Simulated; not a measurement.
# K2F6, LDA: a self-consistent calculation at fixed positions

Program: an electronic-structure code (development build), plane waves with its own PAW datasets. The cell is a known structure type with other elements put in, at an estimated volume. It was generated, and needn't be a real material.

## Input

Lengths are in Å, energies in eV and positions fractional. Keys for the starting density, mixing and convergence are left out.

```yaml
crystal:
  lattice:
    - [2.573086, 3.877822, 0.0]
    - [2.573086, -3.877822, 0.0]
    - [0.0, 0.0, -7.547718]
  atoms:
    - { symbol: K, position: [0.2138, 0.7862, 0.75] }
    - { symbol: K, position: [0.7862, 0.2138, 0.25] }
    - { symbol: F, position: [0.6004, 0.7056, 0.75] }
    - { symbol: F, position: [0.7056, 0.6004, 0.25] }
    - { symbol: F, position: [0.0338, 0.4458, 0.9315] }
    - { symbol: F, position: [0.0338, 0.4458, 0.5685] }
    - { symbol: F, position: [0.4458, 0.0338, 0.0685] }
    - { symbol: F, position: [0.4458, 0.0338, 0.4315] }
kpoints:
  mp_grid: { grid: [4, 4, 3], shift: [0.5, 0.5, 0.5] }
magnetization:
  spin_polarized: false
scf:
  occupations: { method: gaussian, width: 0.0124 }
  lower_state_search: "off"
hamiltonian:
  pseudopotentials: { kind: paw }
  xc: lda
basis:
  ecutwfc: 420
```

## Result

- Free energy: -7740.3892 eV per cell, -967.5486 eV per atom (its zero depends on the PAW datasets)
- Energy extrapolated to zero smearing: -7740.3872 eV per cell
- Valence electrons: 60
- k-points at the start of the run: 12
- Spin: not polarised

Electrons near each atom are the smooth valence density's integral over a sphere (radii in Å: K 1.40, F 0.96). The spheres may overlap, only waves up to 11 Å⁻¹ are summed, and the values aren't ionic charges.

| Atom | Electrons |
|---|---|
| K 1 | 8.43 |
| K 2 | 8.43 |
| F 3 | 6.46 |
| F 4 | 6.46 |
| F 5 | 6.44 |
| F 6 | 6.44 |
| F 7 | 6.44 |
| F 8 | 6.44 |

Long-wave Fourier components of the smooth valence density, as its integral over the cell times exp(-iG·r), in electrons:

| h k l | d, Å | Re | Im |
|---|---|---|---|
| 0 1 0 | 4.288 | -3.38 | 2.89 |
| 1 0 0 | 4.288 | -3.38 | 2.89 |
| 1 -1 0 | 3.878 | -21.9 | 0.00 |
| 0 0 2 | 3.774 | -8.37 | 0.00 |
| 0 1 1 | 3.728 | -13.2 | -6.30 |
| 0 1 -1 | 3.728 | 13.2 | 6.30 |
| 1 0 1 | 3.728 | 13.2 | 6.30 |
| 1 0 -1 | 3.728 | -13.2 | -6.30 |
| 1 -1 1 | 3.449 | -7.10 | 0.00 |
| 1 -1 -1 | 3.449 | 7.10 | 0.00 |
| 0 1 2 | 2.833 | 3.62 | -11.7 |
| 0 1 -2 | 2.833 | 3.62 | -11.7 |
| 1 0 2 | 2.833 | 3.62 | -11.7 |
| 1 0 -2 | 2.833 | 3.62 | -11.7 |

This state isn't known to be the ground state.
